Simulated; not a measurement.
# SeFe, r2SCAN: a self-consistent calculation at fixed positions

Program: an electronic-structure code (development build), plane waves with its own PAW datasets. The cell is a known structure type with other elements put in, then strained and with its atoms displaced. It was generated, and needn't be a real material.

## Input

Lengths are in Å, energies in eV and positions fractional. Keys for the starting density, mixing and convergence are left out.

```yaml
crystal:
  lattice:
    - [-0.047944, 2.510328, 2.522821]
    - [2.572541, -0.049327, 2.524205]
    - [2.569947, 2.509117, -0.046733]
  atoms:
    - { symbol: Se, position: [0.018496, 0.112757, 0.931681] }
    - { symbol: Fe, position: [0.485012, 0.585796, 0.547885] }
kpoints:
  mp_grid: { grid: [6, 6, 6], shift: [0.0, 0.0, 0.0] }
magnetization:
  spin_polarized: false
scf:
  occupations: { method: fermi_dirac }
  lower_state_search: "off"
hamiltonian:
  pseudopotentials: { kind: paw }
  xc: r2scan
basis:
  ecutwfc: 500
```

## Result

- Free energy: -9963.0960 eV per cell, -4981.5480 eV per atom (its zero depends on the PAW datasets)
- Energy extrapolated to zero smearing: -9963.0816 eV per cell
- Valence electrons: 32
- k-points at the start of the run: 112
- Spin: not polarised

Electrons near each atom are the smooth valence density's integral over a sphere (radii in Å: Se 1.40, Fe 1.40). The spheres may overlap, only waves up to 11 Å⁻¹ are summed, and the values aren't ionic charges.

| Atom | Electrons |
|---|---|
| Se 1 | 15.26 |
| Fe 2 | 15.60 |

Long-wave Fourier components of the smooth valence density, as the integral over the cell of the density times exp(-iG·r), in electrons:

| h k l | d, Å | Re | Im |
|---|---|---|---|
| 0 1 0 | 2.975 | -1.59 | -1.22 |
| 1 0 0 | 2.971 | -0.60 | -2.37 |
| 0 0 1 | 2.971 | -1.01 | 8.02 |
| 1 1 1 | 2.899 | 1.61 | 3.58 |
| 0 1 1 | 2.595 | 16.4 | -10.5 |
| 1 1 0 | 2.546 | 15.9 | -11.5 |
| 1 0 1 | 2.534 | 19.2 | 0.80 |
| 1 0 -1 | 1.834 | 13.2 | -0.67 |
| 1 -1 0 | 1.831 | 12.1 | 8.55 |
| 0 1 -1 | 1.813 | 10.4 | -8.13 |
| 1 2 1 | 1.801 | 5.28 | -13.5 |
| 1 1 2 | 1.795 | 10.7 | -6.32 |
| 2 1 1 | 1.779 | 12.0 | -7.91 |
| 1 -1 -1 | 1.572 | 2.01 | -4.13 |

This state isn't known to be the ground state. Spin polarisation was switched off, and a magnetic state may lie much lower.
